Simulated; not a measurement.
# HgCl2, PBE0: a self-consistent calculation at fixed positions

Program: an electronic-structure code (development build), plane waves with its own PAW datasets. The cell is a known structure type with other elements put in, at an estimated volume. It was generated, and needn't be a real material.

## Input

Lengths are in Å, energies in eV and positions fractional. Keys for the starting density, mixing and convergence are left out.

```yaml
crystal:
  lattice:
    - [3.908596, 0.0, 0.0]
    - [-1.954298, 3.384949, 0.0]
    - [0.0, 0.0, 6.445323]
  atoms:
    - { symbol: Hg, position: [0.0, 0.0, 0.0] }
    - { symbol: Cl, position: [0.6667, 0.3333, 0.2381] }
    - { symbol: Cl, position: [0.3333, 0.6667, 0.7619] }
kpoints:
  mp_grid: { grid: [3, 3, 2], shift: [0, 0, 0] }
magnetization:
  spin_polarized: false
scf:
  occupations: { method: fermi_dirac }
hamiltonian:
  pseudopotentials: { kind: paw }
  xc: pbe0
basis:
  ecutwfc: 420
```

## Result

The hybrid ran on the mesh above. Its free energy and density were then corrected to a 5×5×3 mesh, by adding the change that a PBE run showed between the two meshes.

- Free energy: -15976.3223 eV per cell, -5325.4408 eV per atom (its zero depends on the PAW datasets)
- Valence electrons: 34
- k-points at the start of the run: 8
- Spin: not polarised

Electrons near each atom are the smooth valence density's integral over a sphere (radii in Å: Hg 1.40, Cl 1.28). The spheres may overlap, only waves up to 11 Å⁻¹ are summed, and the values aren't ionic charges.

| Atom | Electrons |
|---|---|
| Hg 1 | 18.33 |
| Cl 2 | 6.16 |
| Cl 3 | 6.16 |

Long-wave Fourier components of the smooth valence density, as the integral over the cell of the density times exp(-iG·r), in electrons:

| h k l | d, Å | Re | Im |
|---|---|---|---|
| 0 0 1 | 6.445 | 18.6 | 0.00 |
| 1 0 0 | 3.385 | 9.54 | 0.00 |
| 0 1 0 | 3.385 | 9.54 | 0.00 |
| 1 -1 0 | 3.385 | 9.53 | 0.00 |
| 0 0 2 | 3.223 | 5.64 | 0.00 |
| 0 1 1 | 2.997 | 6.15 | 0.00 |
| 0 1 -1 | 2.997 | 18.2 | 0.00 |
| 1 0 1 | 2.997 | 18.2 | 0.00 |
| 1 0 -1 | 2.997 | 6.15 | 0.00 |
| 1 -1 1 | 2.997 | 6.16 | 0.00 |
| 1 -1 -1 | 2.997 | 18.2 | 0.00 |
| 0 1 2 | 2.334 | 11.2 | 0.00 |
| 0 1 -2 | 2.334 | 12.5 | 0.00 |
| 1 0 2 | 2.334 | 12.5 | 0.00 |

This state isn't known to be the ground state.
